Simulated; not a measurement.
# O8Lu2V2, RPBE: a self-consistent calculation at fixed positions

Program: an electronic-structure code (development build), plane waves with its own PAW datasets. The cell matches entry 1527817 of the Crystallography Open Database, at 0.998 times its volume per atom.

## Input

Lengths are in Å, energies in eV and positions fractional. Keys for the starting density, mixing and convergence are left out.

```yaml
crystal:
  lattice:
    - [-3.50277171, 3.50277171, 3.09303237]
    - [3.50277171, -3.50277171, 3.09303237]
    - [3.50277171, 3.50277171, -3.09303237]
  atoms:
    - { symbol: O, position: [0.54, 0.35, 0.19] }
    - { symbol: O, position: [0.1, 0.41, 0.31] }
    - { symbol: O, position: [0.16, 0.35, 0.81] }
    - { symbol: O, position: [0.1, 0.79, 0.69] }
    - { symbol: O, position: [0.21, 0.9, 0.31] }
    - { symbol: O, position: [0.65, 0.46, 0.81] }
    - { symbol: O, position: [0.59, 0.9, 0.69] }
    - { symbol: O, position: [0.65, 0.84, 0.19] }
    - { symbol: Lu, position: [0.0, 0.0, 0.0] }
    - { symbol: Lu, position: [0.75, 0.25, 0.5] }
    - { symbol: V, position: [0.5, 0.5, 0.0] }
    - { symbol: V, position: [0.25, 0.75, 0.5] }
kpoints:
  mp_grid: { grid: [4, 4, 4], shift: [0.5, 0.5, 0.5] }
magnetization:
  spin_polarized: false
scf:
  occupations: { method: fermi_dirac, width: 0.056 }
  lower_state_search: "off"
hamiltonian:
  pseudopotentials: { kind: paw }
  xc: rpbe
basis:
  ecutwfc: 420
```

## Result

- Free energy: -39890.4402 eV per cell, -3324.2034 eV per atom (its zero depends on the PAW datasets)
- Energy extrapolated to zero smearing: -39890.4402 eV per cell
- Valence electrons: 124
- k-points at the start of the run: 11
- Spin: not polarised

Electrons near each atom are the smooth valence density's integral over a sphere (radii in Å: O 0.95, Lu 1.40, V 1.40). The spheres may overlap, only waves up to 11 Å⁻¹ are summed, and the values aren't ionic charges.

| Atom | Electrons |
|---|---|
| O 1 | 5.85 |
| O 2 | 5.85 |
| O 3 | 5.85 |
| O 4 | 5.85 |
| O 5 | 5.85 |
| O 6 | 5.85 |
| O 7 | 5.85 |
| O 8 | 5.85 |
| Lu 9 | 22.86 |
| Lu 10 | 22.86 |
| V 11 | 16.30 |
| V 12 | 16.30 |

Long-wave Fourier components of the smooth valence density, as its integral over the cell times exp(-iG·r), in electrons:

| h k l | d, Å | Re | Im |
|---|---|---|---|
| 0 1 0 | 4.637 | 7.17 | -7.17 |
| 0 1 -1 | 4.637 | 7.17 | 7.17 |
| 1 0 0 | 4.637 | 7.17 | 7.17 |
| 1 0 -1 | 4.637 | 7.17 | -7.17 |
| 1 -1 -1 | 3.503 | 60.4 | 0.00 |
| 1 -1 1 | 3.503 | 60.4 | 0.00 |
| 0 1 1 | 2.795 | 2.86 | 2.86 |
| 1 -2 0 | 2.795 | 2.86 | -2.86 |
| 1 -2 1 | 2.795 | 2.86 | 2.86 |
| 2 -1 0 | 2.795 | 2.86 | -2.86 |
| 2 -1 -1 | 2.795 | 2.86 | 2.86 |
| 0 1 -2 | 2.795 | 2.86 | -2.86 |
| 1 0 1 | 2.795 | 2.86 | -2.86 |
| 1 0 -2 | 2.795 | 2.86 | 2.86 |

This state isn't known to be the ground state.
